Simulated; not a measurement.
# B2Ce, PBE: a self-consistent calculation at fixed positions

Program: an electronic-structure code (development build), plane waves with its own PAW datasets. The cell is a known structure type with other elements put in, then strained and with its atoms displaced. It was generated, and needn't be a real material.

## Input

Lengths are in Å, energies in eV and positions fractional. Keys for the starting density, mixing and convergence are left out.

```yaml
crystal:
  lattice:
    - [3.450611, -7.0e-06, -1.7e-05]
    - [-1.725311, 2.98837, -3.2e-05]
    - [-1.9e-05, -5.3e-05, 3.941896]
  atoms:
    - { symbol: B, position: [0.319707, 0.717252, 0.55747] }
    - { symbol: B, position: [0.645318, 0.246085, 0.513024] }
    - { symbol: Ce, position: [0.023202, 0.012486, 0.003853] }
kpoints:
  mp_grid: { grid: [6, 6, 5], shift: [0.0, 0.0, 0.0] }
magnetization:
  spin_polarized: false
scf:
  occupations: { method: fermi_dirac }
  lower_state_search: "off"
hamiltonian:
  pseudopotentials: { kind: paw }
  xc: pbe
basis:
  ecutwfc: 420
```

## Result

- Free energy: -6887.8557 eV per cell, -2295.9519 eV per atom (its zero depends on the PAW datasets)
- Energy extrapolated to zero smearing: -6887.8063 eV per cell
- Valence electrons: 18
- k-points at the start of the run: 92
- Spin: not polarised

Electrons near each atom are the smooth valence density's integral over a sphere (radii in Å: B 1.15, Ce 1.40). The spheres may overlap, only waves up to 11 Å⁻¹ are summed, and the values aren't ionic charges.

| Atom | Electrons |
|---|---|
| B 1 | 2.97 |
| B 2 | 2.95 |
| Ce 3 | 9.53 |

Long-wave Fourier components of the smooth valence density, as its integral over the cell times exp(-iG·r), in electrons:

| h k l | d, Å | Re | Im |
|---|---|---|---|
| 0 0 1 | 3.942 | 2.95 | 0.72 |
| 0 1 0 | 2.988 | 4.32 | -0.38 |
| 1 -1 0 | 2.988 | 2.22 | -0.30 |
| 1 0 0 | 2.988 | 2.97 | -0.83 |
| 0 1 -1 | 2.381 | 3.02 | -0.01 |
| 1 0 -1 | 2.381 | 3.34 | -0.08 |
| 1 -1 1 | 2.381 | 3.91 | -0.55 |
| 1 -1 -1 | 2.381 | 4.24 | 0.24 |
| 0 1 1 | 2.381 | 2.51 | -0.27 |
| 1 0 1 | 2.381 | 3.84 | -0.59 |
| 0 0 2 | 1.971 | 2.03 | -0.41 |
| 1 -2 0 | 1.725 | 0.64 | -0.03 |
| 1 1 0 | 1.725 | 0.67 | -0.07 |
| 2 -1 0 | 1.725 | 0.91 | -0.05 |

This state isn't known to be the ground state.
